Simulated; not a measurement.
# Mo2S4, HSE06: a self-consistent calculation at fixed positions

Program: an electronic-structure code (development build), plane waves with its own PAW datasets. The cell is a known structure type with other elements put in, then strained and with its atoms displaced. It was generated, and needn't be a real material.

## Input

Lengths are in Å, energies in eV and positions fractional. Keys for the starting density, mixing and convergence are left out.

```yaml
crystal:
  lattice:
    - [1.577044, 2.751322, -0.00219]
    - [-1.592073, 2.759999, -0.013266]
    - [0.043993, -0.035441, 12.422973]
  atoms:
    - { symbol: Mo, position: [0.33888, 0.393159, 0.262502] }
    - { symbol: Mo, position: [0.678014, 0.553512, 0.743371] }
    - { symbol: S, position: [0.341404, 0.363394, 0.638727] }
    - { symbol: S, position: [0.617476, 0.761074, 0.121921] }
    - { symbol: S, position: [0.282489, 0.34777, 0.883083] }
    - { symbol: S, position: [0.585585, 0.686816, 0.395421] }
kpoints:
  mp_grid: { grid: [4, 4, 1], shift: [0, 0, 0] }
magnetization:
  spin_polarized: false
scf:
  occupations: { method: gaussian, width: 0.1177 }
hamiltonian:
  pseudopotentials: { kind: paw }
  xc: hse06
basis:
  ecutwfc: 420
```

## Result

The hybrid ran on the mesh above. Its free energy and density were then corrected to a 7×6×2 mesh, by adding the change that a PBE run showed between the two meshes.

- Free energy: -13527.4139 eV per cell, -2254.5690 eV per atom (its zero depends on the PAW datasets)
- Valence electrons: 52
- k-points at the start of the run: 10
- Spin: not polarised

Electrons near each atom are the smooth valence density's integral over a sphere (radii in Å: Mo 1.40, S 1.32). The spheres may overlap, only waves up to 11 Å⁻¹ are summed, and the values aren't ionic charges.

| Atom | Electrons |
|---|---|
| Mo 1 | 12.69 |
| Mo 2 | 13.32 |
| S 3 | 6.09 |
| S 4 | 5.29 |
| S 5 | 5.33 |
| S 6 | 5.44 |

Long-wave Fourier components of the smooth valence density, as its integral over the cell times exp(-iG·r), in electrons:

| h k l | d, Å | Re | Im |
|---|---|---|---|
| 0 0 1 | 12.423 | -1.45 | 0.78 |
| 0 0 2 | 6.211 | -22.5 | 0.77 |
| 0 0 3 | 4.141 | 3.54 | -1.60 |
| 0 0 4 | 3.106 | 4.95 | 1.50 |
| 1 1 0 | 2.756 | -4.00 | 0.00 |
| 0 1 0 | 2.754 | -15.5 | -1.30 |
| 1 0 0 | 2.741 | -11.9 | -1.03 |
| 0 1 -1 | 2.693 | 2.83 | 2.65 |
| 1 1 -1 | 2.693 | -10.0 | -1.16 |
| 1 1 1 | 2.687 | 6.98 | 1.55 |
| 0 1 1 | 2.683 | 0.08 | -2.67 |
| 1 0 1 | 2.678 | -6.23 | 1.53 |
| 1 0 -1 | 2.675 | 8.53 | -1.56 |
| 0 1 -2 | 2.526 | 9.64 | 3.24 |

This state isn't known to be the ground state.
